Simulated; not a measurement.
# H3CaOs, a composed functional: a self-consistent calculation at fixed positions

Program: an electronic-structure code (development build), plane waves with its own PAW datasets. The cell is a known structure type with other elements put in, then strained and with its atoms displaced. It was generated, and needn't be a real material.

## Input

Lengths are in Å, energies in eV and positions fractional. Keys for the starting density, mixing and convergence are left out.

```yaml
crystal:
  lattice:
    - [3.749694, -0.032975, -0.044992]
    - [-0.032975, 3.614357, 0.025805]
    - [-0.044992, 0.025805, 3.550872]
  atoms:
    - { symbol: H, position: [0.492435, 0.994712, 0.959651] }
    - { symbol: H, position: [0.017465, 0.521388, 0.031507] }
    - { symbol: H, position: [0.019429, 0.980305, 0.50486] }
    - { symbol: Ca, position: [0.490411, 0.491839, 0.491068] }
    - { symbol: Os, position: [0.990727, 0.011456, 0.022198] }
kpoints:
  mp_grid: { grid: [5, 5, 5], shift: [0.0, 0.0, 0.0] }
magnetization:
  spin_polarized: false
scf:
  occupations: { method: fermi_dirac }
  lower_state_search: "off"
hamiltonian:
  pseudopotentials: { kind: paw }
  xc: { exchange: { pbe: 0.5, rpw86: 0.5 }, correlation: pbe }
basis:
  ecutwfc: 420
```

## Result

- Free energy: -13297.3810 eV per cell, -2659.4762 eV per atom (its zero depends on the PAW datasets)
- Energy extrapolated to zero smearing: -13297.3258 eV per cell
- Valence electrons: 29
- k-points at the start of the run: 63
- Spin: not polarised

Electrons near each atom are the smooth valence density's integral over a sphere (radii in Å: H 0.66, Ca 1.40, Os 1.40). The spheres may overlap, only waves up to 11 Å⁻¹ are summed, and the values aren't ionic charges.

| Atom | Electrons |
|---|---|
| H 1 | 0.69 |
| H 2 | 0.73 |
| H 3 | 0.75 |
| Ca 4 | 8.58 |
| Os 5 | 15.09 |

Long-wave Fourier components of the smooth valence density, as its integral over the cell times exp(-iG·r), in electrons:

| h k l | d, Å | Re | Im |
|---|---|---|---|
| 1 0 0 | 3.748 | 5.13 | 0.03 |
| 0 1 0 | 3.614 | 5.03 | -0.89 |
| 0 0 1 | 3.550 | 4.85 | -1.82 |
| 1 -1 0 | 2.625 | 12.1 | 0.88 |
| 1 0 -1 | 2.610 | 12.0 | 1.79 |
| 1 1 0 | 2.579 | 11.9 | 0.55 |
| 0 1 1 | 2.550 | 11.6 | -0.78 |
| 1 0 1 | 2.546 | 11.7 | -0.33 |
| 0 1 -1 | 2.515 | 11.6 | 0.25 |
| 1 -1 -1 | 2.139 | 0.21 | 1.83 |
| 1 1 -1 | 2.093 | 0.28 | 0.59 |
| 1 -1 1 | 2.083 | 0.35 | -0.23 |
| 1 1 1 | 2.080 | 0.35 | -1.41 |
| 2 0 0 | 1.874 | 8.67 | 0.73 |

This state isn't known to be the ground state.
